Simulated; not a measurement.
# Se4Cr2K2, PBEsol with spin-orbit coupling: a self-consistent calculation at fixed positions

Program: an electronic-structure code (development build), plane waves with its own PAW datasets. The cell is strained, with displaced atoms. It was generated, and needn't be a real material.

## Input

Lengths are in Å, energies in eV and positions fractional. Keys for the starting density, mixing and convergence are left out.

```yaml
crystal:
  lattice:
    - [3.267447, 6.047624, -0.122293]
    - [3.323435, -2.048203, 0.082606]
    - [-1.18602, 2.23126, -7.366897]
  atoms:
    - { symbol: Se, position: [0.446742, 0.365378, 0.140719] }
    - { symbol: Se, position: [0.905334, 0.859113, 0.217227] }
    - { symbol: Se, position: [0.076041, 0.120562, 0.791569] }
    - { symbol: Se, position: [0.703012, 0.696371, 0.816695] }
    - { symbol: Cr, position: [0.242582, 0.741092, 0.973072] }
    - { symbol: Cr, position: [0.714058, 0.281129, 0.985262] }
    - { symbol: K, position: [0.979819, 0.509538, 0.49374] }
    - { symbol: K, position: [0.46838, 0.9942, 0.495316] }
kpoints:
  mp_grid: { grid: [3, 5, 3], shift: [0.0, 0.5, 0.5] }
magnetization:
  noncollinear: true
  spin_orbit: true
scf:
  occupations: { method: fermi_dirac }
hamiltonian:
  pseudopotentials: { kind: paw_fr }
  xc: pbesol
basis:
  ecutwfc: 420
```

## Result

- Free energy: -31428.1773 eV per cell, -3928.5222 eV per atom (its zero depends on the PAW datasets)
- Energy extrapolated to zero smearing: -31427.9608 eV per cell
- Valence electrons: 110
- k-points at the start of the run: 23
- Spin: spinor wavefunctions, with every site's spin moment under 0.01 μB

Electrons near each atom are the smooth valence density's integral over a sphere (radii in Å: Se 1.40, Cr 1.40, K 1.40). The spheres may overlap, only waves up to 11 Å⁻¹ are summed, and the values aren't ionic charges.

| Atom | Electrons |
|---|---|
| Se 1 | 15.44 |
| Se 2 | 14.93 |
| Se 3 | 14.99 |
| Se 4 | 15.19 |
| Cr 5 | 12.81 |
| Cr 6 | 13.99 |
| K 7 | 7.97 |
| K 8 | 7.85 |

Long-wave Fourier components of the smooth valence density, as its integral over the cell times exp(-iG·r), in electrons:

| h k l | d, Å | Re | Im |
|---|---|---|---|
| 0 0 1 | 7.297 | 32.2 | 4.68 |
| 1 0 0 | 6.741 | 5.06 | 9.90 |
| 1 0 1 | 5.494 | -7.70 | 9.78 |
| 1 0 -1 | 4.543 | -5.62 | -3.88 |
| 0 1 -1 | 3.803 | -4.64 | -5.35 |
| 0 1 0 | 3.725 | 1.88 | 4.16 |
| 0 0 2 | 3.648 | -0.70 | 4.44 |
| 1 0 2 | 3.496 | -20.8 | 1.21 |
| 1 -1 1 | 3.458 | -1.64 | -5.31 |
| 2 0 0 | 3.370 | 2.11 | 0.09 |
| 2 0 1 | 3.306 | 7.32 | -23.6 |
| 1 1 0 | 3.263 | 8.85 | 4.12 |
| 1 -1 0 | 3.258 | 14.0 | -12.1 |
| 1 1 -1 | 3.183 | -5.45 | 12.6 |

A later search on this cell and these settings reached a state 280 meV per atom lower, so the state above isn't the ground state.
